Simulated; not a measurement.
# Cs2NaVO6, r2SCAN: a self-consistent calculation at fixed positions

Program: an electronic-structure code (development build), plane waves with its own PAW datasets. The cell is a slab in vacuum. It was generated, and needn't be a real material.

## Input

Lengths are in Å, energies in eV and positions fractional. Keys for the starting density, mixing and convergence are left out.

```yaml
crystal:
  lattice:
    - [6.390762, 0.0, 0.0]
    - [3.096639, -5.500675, 0.0]
    - [0.0, 0.0, 15.837333]
  atoms:
    - { symbol: Cs, position: [0.254953, 0.24258, 0.042059] }
    - { symbol: Cs, position: [0.532323, 0.558976, 0.199599] }
    - { symbol: Na, position: [0.173558, 0.251879, 0.293254] }
    - { symbol: V, position: [0.884799, 0.883388, 0.132348] }
    - { symbol: O, position: [0.002138, 0.551886, 0.195403] }
    - { symbol: O, position: [0.542372, 0.06007, 0.187133] }
    - { symbol: O, position: [0.713009, 0.184016, 0.055667] }
    - { symbol: O, position: [0.174545, 0.759547, 0.019274] }
    - { symbol: O, position: [0.68973, 0.72248, 0.054256] }
    - { symbol: O, position: [0.999136, 0.049726, 0.210071] }
kpoints:
  mp_grid: { grid: [3, 3, 1], shift: [0.5, 0.5, 0.0] }
magnetization:
  spin_polarized: false
scf:
  occupations: { method: fermi_dirac }
  lower_state_search: "off"
hamiltonian:
  pseudopotentials: { kind: paw }
  xc: r2scan
basis:
  ecutwfc: 500
```

## Result

- Free energy: -19179.2728 eV per cell, -1917.9273 eV per atom (its zero depends on the PAW datasets)
- Energy extrapolated to zero smearing: -19178.9822 eV per cell
- Valence electrons: 76
- k-points at the start of the run: 5
- Spin: not polarised

Electrons near each atom are the smooth valence density's integral over a sphere (radii in Å: Cs 1.40, Na 1.40, V 1.40, O 0.95). The spheres may overlap, only waves up to 11 Å⁻¹ are summed, and the values aren't ionic charges.

| Atom | Electrons |
|---|---|
| Cs 1 | 6.70 |
| Cs 2 | 6.69 |
| Na 3 | 8.20 |
| V 4 | 11.97 |
| O 5 | 5.46 |
| O 6 | 5.41 |
| O 7 | 5.35 |
| O 8 | 5.25 |
| O 9 | 5.27 |
| O 10 | 5.47 |

Long-wave Fourier components of the smooth valence density, as its integral over the cell times exp(-iG·r), in electrons:

| h k l | d, Å | Re | Im |
|---|---|---|---|
| 0 0 1 | 15.837 | 40.4 | -49.9 |
| 0 0 2 | 7.919 | -7.11 | -35.4 |
| 1 0 0 | 5.569 | 10.6 | 2.41 |
| 0 1 0 | 5.501 | 9.34 | -0.52 |
| 1 1 0 | 5.483 | -6.30 | 9.98 |
| 0 0 3 | 5.279 | -6.57 | -3.81 |
| 1 0 1 | 5.254 | 5.43 | -2.01 |
| 1 0 -1 | 5.254 | 0.51 | 15.3 |
| 0 1 1 | 5.196 | 4.00 | 0.97 |
| 0 1 -1 | 5.196 | 9.75 | 12.9 |
| 1 1 1 | 5.181 | 5.97 | 16.9 |
| 1 1 -1 | 5.181 | -3.96 | 4.98 |
| 1 0 2 | 4.555 | 9.15 | -1.55 |
| 1 0 -2 | 4.555 | -19.3 | 5.27 |

This state isn't known to be the ground state.
